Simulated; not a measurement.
# Rh2O4, a composed functional: a self-consistent calculation at fixed positions

Program: an electronic-structure code (development build), plane waves with its own PAW datasets. The cell is a known structure type with other elements put in, at an estimated volume. It was generated, and needn't be a real material.

## Input

Lengths are in Å, energies in eV and positions fractional. Keys for the starting density, mixing and convergence are left out.

```yaml
crystal:
  lattice:
    - [4.13003699, 0.0, 0.0]
    - [0.0, 4.13003699, 0.0]
    - [0.0, 0.0, 2.6336767]
  atoms:
    - { symbol: Rh, position: [0.0, 0.0, 0.0], spin: 1.0 }
    - { symbol: Rh, position: [0.5, 0.5, 0.5], spin: 1.0 }
    - { symbol: O, position: [0.3062, 0.3062, 0.0], spin: 0.0 }
    - { symbol: O, position: [0.1938, 0.8062, 0.5], spin: 0.0 }
    - { symbol: O, position: [0.6938, 0.6938, 0.0], spin: 0.0 }
    - { symbol: O, position: [0.8062, 0.1938, 0.5], spin: 0.0 }
kpoints:
  mp_grid: { grid: [3, 3, 4], shift: [0, 0, 0] }
magnetization:
  spin_polarized: true
scf:
  occupations: { method: fermi_dirac }
hamiltonian:
  pseudopotentials: { kind: paw }
  xc:
    exchange: pbe
    correlation: pbe
    exx: { coeff: 0.183, omega: 0.293 }
basis:
  ecutwfc: 420
```

## Result

The hybrid ran on the mesh above. Its free energy and density were then corrected to a 4×4×7 mesh, by adding the change that a PBE run showed between the two meshes.

- Free energy: -15063.6508 eV per cell, -2510.6085 eV per atom (its zero depends on the PAW datasets)
- Valence electrons: 58
- k-points at the start of the run: 9
- Spin: collinear, with every site's spin moment under 0.01 μB

Electrons near each atom are the smooth valence density's integral over a sphere (radii in Å: Rh 1.40, O 0.95). The spheres may overlap, only waves up to 11 Å⁻¹ are summed, and the values aren't ionic charges.

| Atom | Electrons |
|---|---|
| Rh 1 | 19.85 |
| Rh 2 | 19.85 |
| O 3 | 6.27 |
| O 4 | 6.27 |
| O 5 | 6.27 |
| O 6 | 6.27 |

Long-wave Fourier components of the smooth valence density, as its integral over the cell times exp(-iG·r), in electrons:

| h k l | d, Å | Re | Im |
|---|---|---|---|
| 1 1 0 | 2.920 | 22.7 | 0.00 |
| 1 -1 0 | 2.920 | 22.7 | 0.00 |
| 0 1 1 | 2.221 | 10.7 | 0.00 |
| 0 1 -1 | 2.221 | 10.7 | 0.00 |
| 1 0 1 | 2.221 | 10.7 | 0.00 |
| 1 0 -1 | 2.221 | 10.7 | 0.00 |
| 0 2 0 | 2.065 | 4.35 | 0.00 |
| 2 0 0 | 2.065 | 4.35 | 0.00 |
| 1 1 1 | 1.956 | -10.5 | 0.00 |
| 1 1 -1 | 1.956 | -10.5 | 0.00 |
| 1 -1 1 | 1.956 | 10.5 | 0.00 |
| 1 -1 -1 | 1.956 | 10.5 | 0.00 |
| 1 2 0 | 1.847 | 6.78 | 0.00 |
| 1 -2 0 | 1.847 | -6.78 | 0.00 |

This state isn't known to be the ground state.
